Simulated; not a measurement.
# O6Hf2CrW, a composed functional: a self-consistent calculation at fixed positions

Program: an electronic-structure code (development build), plane waves with its own PAW datasets. The cell is a known structure type with other elements put in, at an estimated volume. It was generated, and needn't be a real material.

## Input

Lengths are in Å, energies in eV and positions fractional. Keys for the starting density, mixing and convergence are left out.

```yaml
crystal:
  lattice:
    - [0.0, 5.14784365, 0.0]
    - [5.14784365, 0.0, 0.0]
    - [2.57392182, 2.57392182, -3.9902464]
  atoms:
    - { symbol: O, position: [0.2261, 0.2261, 0.5478] }
    - { symbol: O, position: [0.7739, 0.7739, 0.4522] }
    - { symbol: Hf, position: [0.75, 0.25, 0.5] }
    - { symbol: Hf, position: [0.25, 0.75, 0.5] }
    - { symbol: O, position: [0.2872, 0.207, 0.0] }
    - { symbol: O, position: [0.207, 0.7128, 0.0] }
    - { symbol: O, position: [0.7128, 0.793, 0.0] }
    - { symbol: O, position: [0.793, 0.2872, 0.0] }
    - { symbol: Cr, position: [0.5, 0.5, 0.0] }
    - { symbol: W, position: [0.0, 0.0, 0.0] }
kpoints:
  mp_grid: { grid: [4, 4, 5], shift: [0.0, 0.0, 0.0] }
magnetization:
  spin_polarized: false
scf:
  occupations: { method: fermi_dirac }
  lower_state_search: "off"
hamiltonian:
  pseudopotentials: { kind: paw }
  xc: { exchange: slater, correlation: pbe }
basis:
  ecutwfc: 420
```

## Result

- Free energy: -47412.4797 eV per cell, -4741.2480 eV per atom (its zero depends on the PAW datasets)
- Energy extrapolated to zero smearing: -47412.3481 eV per cell
- Valence electrons: 116
- k-points at the start of the run: 42
- Spin: not polarised

Electrons near each atom are the smooth valence density's integral over a sphere (radii in Å: O 0.95, Hf 1.40, Cr 1.40, W 1.40). The spheres may overlap, only waves up to 11 Å⁻¹ are summed, and the values aren't ionic charges.

| Atom | Electrons |
|---|---|
| O 1 | 5.75 |
| O 2 | 5.75 |
| Hf 3 | 23.73 |
| Hf 4 | 23.73 |
| O 5 | 5.82 |
| O 6 | 5.82 |
| O 7 | 5.82 |
| O 8 | 5.82 |
| Cr 9 | 14.85 |
| W 10 | 15.21 |

Long-wave Fourier components of the smooth valence density, as its integral over the cell times exp(-iG·r), in electrons:

| h k l | d, Å | Re | Im |
|---|---|---|---|
| 0 1 0 | 4.326 | 0.52 | 0.00 |
| 0 1 1 | 4.326 | 0.52 | 0.00 |
| 1 0 0 | 4.326 | 0.52 | 0.00 |
| 1 0 1 | 4.326 | 0.52 | 0.00 |
| 0 0 1 | 3.990 | -9.51 | 0.00 |
| 1 1 1 | 3.640 | -10.8 | 0.00 |
| 1 -1 0 | 3.640 | -10.8 | 0.00 |
| 1 1 0 | 2.689 | 38.4 | 0.00 |
| 1 1 2 | 2.689 | 38.4 | 0.00 |
| 1 -1 1 | 2.689 | 38.4 | 0.00 |
| 1 -1 -1 | 2.689 | 38.4 | 0.00 |
| 0 2 1 | 2.574 | 39.3 | 0.00 |
| 2 0 1 | 2.574 | 39.3 | 0.00 |
| 0 1 2 | 2.363 | -5.39 | 0.00 |

This state isn't known to be the ground state.
